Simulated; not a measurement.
# Ca2Ti2O6, r2SCAN +U: a self-consistent calculation at fixed positions

Program: an electronic-structure code (development build), plane waves with its own PAW datasets. The cell matches entry 1011211 of the Crystallography Open Database, at 1.011 times its volume per atom.

## Input

Lengths are in Å, energies in eV and positions fractional. Keys for the starting density, mixing and convergence are left out.

```yaml
crystal:
  lattice:
    - [3.80937645, 0.0, 0.0]
    - [0.0, 3.80937645, 0.0]
    - [0.0, 0.0, 7.6187529]
  atoms:
    - { symbol: Ca, position: [0.0, 0.0, 0.0] }
    - { symbol: Ca, position: [0.0, 0.0, 0.5] }
    - { symbol: Ti, position: [0.5, 0.5, 0.25] }
    - { symbol: Ti, position: [0.5, 0.5, 0.75] }
    - { symbol: O, position: [0.5, 0.5, 0.0] }
    - { symbol: O, position: [0.5, 0.5, 0.5] }
    - { symbol: O, position: [0.0, 0.5, 0.25] }
    - { symbol: O, position: [0.0, 0.5, 0.75] }
    - { symbol: O, position: [0.5, 0.0, 0.25] }
    - { symbol: O, position: [0.5, 0.0, 0.75] }
kpoints:
  mp_grid: { grid: [5, 5, 3], shift: [0.0, 0.0, 0.5] }
magnetization:
  spin_polarized: false
scf:
  occupations: { method: cold, width: 0.0357 }
hamiltonian:
  pseudopotentials: { kind: paw }
  xc: r2scan
  hubbard:
    projectors: all-electron-ortho-atomic
    sites: [{ species: Ti, l: d, u_eff: 1.19 }]
basis:
  ecutwfc: 500
```

## Result

- Free energy: -12079.6592 eV per cell, -1207.9659 eV per atom (its zero depends on the PAW datasets)
- Energy extrapolated to zero smearing: -12079.6592 eV per cell
- Valence electrons: 80
- k-points at the start of the run: 12
- Spin: not polarised

Electrons near each atom are the smooth valence density's integral over a sphere (radii in Å: Ca 1.40, Ti 1.40, O 0.95). The spheres may overlap, only waves up to 11 Å⁻¹ are summed, and the values aren't ionic charges.

| Atom | Electrons |
|---|---|
| Ca 1 | 8.36 |
| Ca 2 | 8.36 |
| Ti 3 | 12.48 |
| Ti 4 | 12.48 |
| O 5 | 5.82 |
| O 6 | 5.82 |
| O 7 | 5.82 |
| O 8 | 5.82 |
| O 9 | 5.82 |
| O 10 | 5.82 |

Eigenvalues of the Hubbard occupation matrices (for one spin):

- Ti 3 3d: 0.18 0.18 0.18 0.30 0.30
- Ti 4 3d: 0.18 0.18 0.18 0.30 0.30

Long-wave Fourier components of the smooth valence density, as its integral over the cell times exp(-iG·r), in electrons:

| h k l | d, Å | Re | Im |
|---|---|---|---|
| 0 0 2 | 3.809 | -13.7 | 0.00 |
| 0 1 0 | 3.809 | -13.7 | 0.00 |
| 1 0 0 | 3.809 | -13.7 | 0.00 |
| 0 1 2 | 2.694 | 14.7 | 0.00 |
| 0 1 -2 | 2.694 | 14.7 | 0.00 |
| 1 0 2 | 2.694 | 14.7 | 0.00 |
| 1 0 -2 | 2.694 | 14.7 | 0.00 |
| 1 1 0 | 2.694 | 14.7 | 0.00 |
| 1 -1 0 | 2.694 | 14.7 | 0.00 |
| 1 1 2 | 2.199 | 18.3 | 0.00 |
| 1 1 -2 | 2.199 | 18.3 | 0.00 |
| 1 -1 2 | 2.199 | 18.3 | 0.00 |
| 1 -1 -2 | 2.199 | 18.3 | 0.00 |
| 0 0 4 | 1.905 | 32.7 | 0.00 |

This state isn't known to be the ground state.
